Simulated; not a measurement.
# Nb2O6Li2, PBE: a self-consistent calculation at fixed positions

Program: an electronic-structure code (development build), plane waves with its own PAW datasets. The cell is strained, with displaced atoms. It was generated, and needn't be a real material.

## Input

Lengths are in Å, energies in eV and positions fractional. Keys for the starting density, mixing and convergence are left out.

```yaml
crystal:
  lattice:
    - [2.818781, 4.64161, 0.039657]
    - [-2.547748, 4.485129, -0.01126]
    - [-0.044635, -3.027528, 4.472895]
  atoms:
    - { symbol: Nb, position: [0.970932, 0.964192, 0.907487] }
    - { symbol: Nb, position: [0.46196, 0.472794, 0.401632] }
    - { symbol: O, position: [0.850637, 0.594372, 0.706884] }
    - { symbol: O, position: [0.236026, 0.860141, 0.710654] }
    - { symbol: O, position: [0.618176, 0.233429, 0.701984] }
    - { symbol: O, position: [0.748974, 0.09823, 0.202718] }
    - { symbol: O, position: [0.113901, 0.351461, 0.207746] }
    - { symbol: O, position: [0.355611, 0.747664, 0.210978] }
    - { symbol: Li, position: [0.691094, 0.683714, 0.076718] }
    - { symbol: Li, position: [0.193907, 0.184112, 0.566983] }
kpoints:
  mp_grid: { grid: [4, 4, 4], shift: [0.0, 0.5, 0.5] }
magnetization:
  spin_polarized: false
scf:
  occupations: { method: fermi_dirac }
  lower_state_search: "off"
hamiltonian:
  pseudopotentials: { kind: paw }
  xc: pbe
basis:
  ecutwfc: 420
```

## Result

- Free energy: -12929.0636 eV per cell, -1292.9064 eV per atom (its zero depends on the PAW datasets)
- Energy extrapolated to zero smearing: -12929.0636 eV per cell
- Valence electrons: 68
- k-points at the start of the run: 32
- Spin: not polarised

Electrons near each atom are the smooth valence density's integral over a sphere (radii in Å: Nb 1.40, O 0.95, Li 1.40). The spheres may overlap, only waves up to 11 Å⁻¹ are summed, and the values aren't ionic charges.

| Atom | Electrons |
|---|---|
| Nb 1 | 11.93 |
| Nb 2 | 11.91 |
| O 3 | 5.73 |
| O 4 | 5.75 |
| O 5 | 5.74 |
| O 6 | 5.72 |
| O 7 | 5.75 |
| O 8 | 5.79 |
| Li 9 | 3.06 |
| Li 10 | 3.07 |

Long-wave Fourier components of the smooth valence density, as its integral over the cell times exp(-iG·r), in electrons:

| h k l | d, Å | Re | Im |
|---|---|---|---|
| 1 0 0 | 4.501 | 0.49 | -0.24 |
| 0 0 1 | 4.482 | 0.06 | -0.40 |
| 1 1 -1 | 4.309 | -0.45 | -0.04 |
| 0 1 0 | 4.255 | 0.56 | 0.19 |
| 1 0 -1 | 3.839 | 17.2 | -3.71 |
| 1 1 0 | 3.782 | 16.3 | 3.04 |
| 0 1 -1 | 3.766 | 15.8 | -3.19 |
| 1 0 1 | 2.769 | 5.08 | 10.6 |
| 2 1 -1 | 2.712 | 2.94 | -0.24 |
| 1 1 -2 | 2.698 | 5.11 | -9.30 |
| 1 -1 0 | 2.679 | 3.46 | 0.28 |
| 0 1 1 | 2.677 | 5.78 | 9.99 |
| 1 2 -1 | 2.579 | 3.69 | -0.24 |
| 2 1 0 | 2.336 | -16.1 | -4.66 |

This state isn't known to be the ground state.
